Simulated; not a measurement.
# Cd4Ga6Pt2, r2SCAN: a self-consistent calculation at fixed positions

Program: an electronic-structure code (development build), plane waves with its own PAW datasets. The cell is a known structure type with other elements put in, at an estimated volume. It was generated, and needn't be a real material.

## Input

Lengths are in Å, energies in eV and positions fractional. Keys for the starting density, mixing and convergence are left out.

```yaml
crystal:
  lattice:
    - [3.904567, 4.421355, 0.0]
    - [3.904567, -4.421355, 0.0]
    - [1.211955, 0.0, -7.016502]
  atoms:
    - { symbol: Cd, position: [0.141, 0.859, 0.0] }
    - { symbol: Cd, position: [0.859, 0.141, 0.5] }
    - { symbol: Cd, position: [0.645, 0.355, 0.931] }
    - { symbol: Cd, position: [0.355, 0.645, 0.431] }
    - { symbol: Ga, position: [0.19, 0.104, 0.676] }
    - { symbol: Ga, position: [0.104, 0.19, 0.176] }
    - { symbol: Ga, position: [0.032, 0.452, 0.96] }
    - { symbol: Ga, position: [0.452, 0.032, 0.46] }
    - { symbol: Ga, position: [0.432, 0.344, 0.239] }
    - { symbol: Ga, position: [0.344, 0.432, 0.739] }
    - { symbol: Pt, position: [0.614, 0.866, 0.94] }
    - { symbol: Pt, position: [0.866, 0.614, 0.44] }
kpoints:
  mp_grid: { grid: [3, 3, 3], shift: [0.5, 0.5, 0.5] }
magnetization:
  spin_polarized: false
scf:
  occupations: { method: fermi_dirac }
  lower_state_search: "off"
hamiltonian:
  pseudopotentials: { kind: paw }
  xc: r2scan
basis:
  ecutwfc: 500
```

## Result

- Free energy: -80877.7786 eV per cell, -6739.8149 eV per atom (its zero depends on the PAW datasets)
- Energy extrapolated to zero smearing: -80877.7058 eV per cell
- Valence electrons: 194
- k-points at the start of the run: 10
- Spin: not polarised

Electrons near each atom are the smooth valence density's integral over a sphere (radii in Å: Cd 1.40, Ga 1.40, Pt 1.40). The spheres may overlap, only waves up to 11 Å⁻¹ are summed, and the values aren't ionic charges.

| Atom | Electrons |
|---|---|
| Cd 1 | 18.92 |
| Cd 2 | 18.92 |
| Cd 3 | 19.03 |
| Cd 4 | 19.03 |
| Ga 5 | 12.54 |
| Ga 6 | 12.54 |
| Ga 7 | 12.54 |
| Ga 8 | 12.54 |
| Ga 9 | 12.51 |
| Ga 10 | 12.51 |
| Pt 11 | 16.73 |
| Pt 12 | 16.73 |

Long-wave Fourier components of the smooth valence density, as its integral over the cell times exp(-iG·r), in electrons:

| h k l | d, Å | Re | Im |
|---|---|---|---|
| 0 1 0 | 5.805 | -3.91 | -15.9 |
| 1 0 0 | 5.805 | -3.91 | -15.9 |
| 0 1 1 | 4.785 | 0.12 | 2.91 |
| 1 0 1 | 4.785 | -0.12 | -2.91 |
| 1 -1 0 | 4.421 | 2.85 | 0.00 |
| 0 1 -1 | 4.215 | -6.22 | -2.30 |
| 1 0 -1 | 4.215 | 6.22 | 2.30 |
| 1 1 0 | 3.848 | 12.9 | -4.87 |
| 1 -1 1 | 3.741 | -0.85 | -19.1 |
| 1 -1 -1 | 3.741 | 0.85 | -19.1 |
| 0 0 2 | 3.508 | 52.8 | 30.5 |
| 0 1 2 | 3.189 | -8.80 | 7.32 |
| 1 0 2 | 3.189 | -8.80 | 7.32 |
| 0 2 0 | 2.902 | 2.35 | 1.87 |

This state isn't known to be the ground state.
